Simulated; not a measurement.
# Bi2Fe2O6, r2SCAN: a self-consistent calculation at fixed positions

Program: an electronic-structure code (development build), plane waves with its own PAW datasets. The cell is a slab in vacuum. It was generated, and needn't be a real material.

## Input

Lengths are in Å, energies in eV and positions fractional. Keys for the starting density, mixing and convergence are left out.

```yaml
crystal:
  lattice:
    - [5.592018, 0.0, 0.0]
    - [-0.157501, -5.616937, 0.0]
    - [0.0, 0.0, 15.139143]
  atoms:
    - { symbol: Bi, position: [0.829007, 0.832946, 0.088618] }
    - { symbol: Bi, position: [0.337809, 0.339486, 0.087562] }
    - { symbol: Fe, position: [0.84211, 0.282577, 0.201351] }
    - { symbol: Fe, position: [0.331383, 0.78628, 0.197616] }
    - { symbol: O, position: [0.238715, 0.742651, 0.062049] }
    - { symbol: O, position: [0.591515, 0.559455, 0.174321] }
    - { symbol: O, position: [0.155159, 0.48493, 0.212172] }
    - { symbol: O, position: [0.049667, 0.995756, 0.206808] }
    - { symbol: O, position: [0.895699, 0.268362, 0.057292] }
    - { symbol: O, position: [0.616191, 0.022666, 0.167434] }
kpoints:
  mp_grid: { grid: [3, 3, 1], shift: [0.5, 0.5, 0.0] }
magnetization:
  spin_polarized: false
scf:
  occupations: { method: cold, width: 0.0338 }
  lower_state_search: "off"
hamiltonian:
  pseudopotentials: { kind: paw }
  xc: r2scan
basis:
  ecutwfc: 500
```

## Result

- Free energy: -37195.1058 eV per cell, -3719.5106 eV per atom (its zero depends on the PAW datasets)
- Energy extrapolated to zero smearing: -37195.1032 eV per cell
- Valence electrons: 98
- k-points at the start of the run: 5
- Spin: not polarised

Electrons near each atom are the smooth valence density's integral over a sphere (radii in Å: Bi 1.40, Fe 1.40, O 0.95). The spheres may overlap, only waves up to 11 Å⁻¹ are summed, and the values aren't ionic charges.

| Atom | Electrons |
|---|---|
| Bi 1 | 12.74 |
| Bi 2 | 12.53 |
| Fe 3 | 15.54 |
| Fe 4 | 15.76 |
| O 5 | 5.53 |
| O 6 | 5.65 |
| O 7 | 5.59 |
| O 8 | 5.59 |
| O 9 | 5.48 |
| O 10 | 5.74 |

Long-wave Fourier components of the smooth valence density, as its integral over the cell times exp(-iG·r), in electrons:

| h k l | d, Å | Re | Im |
|---|---|---|---|
| 0 0 1 | 15.139 | 54.2 | -71.4 |
| 0 0 2 | 7.570 | -20.2 | -64.5 |
| 0 1 0 | 5.617 | -0.67 | 1.10 |
| 1 0 0 | 5.590 | 4.87 | -1.96 |
| 0 1 1 | 5.266 | 0.45 | 0.97 |
| 0 1 -1 | 5.266 | -1.42 | 0.79 |
| 1 0 1 | 5.244 | 0.80 | -3.11 |
| 1 0 -1 | 5.244 | 3.44 | 2.30 |
| 0 0 3 | 5.046 | -38.3 | -7.88 |
| 0 1 2 | 4.511 | 1.06 | -0.43 |
| 0 1 -2 | 4.511 | -2.38 | 0.06 |
| 1 0 2 | 4.497 | 0.63 | 0.93 |
| 1 0 -2 | 4.497 | -0.64 | 0.34 |
| 1 -1 0 | 4.019 | -9.98 | 16.8 |

This state isn't known to be the ground state.
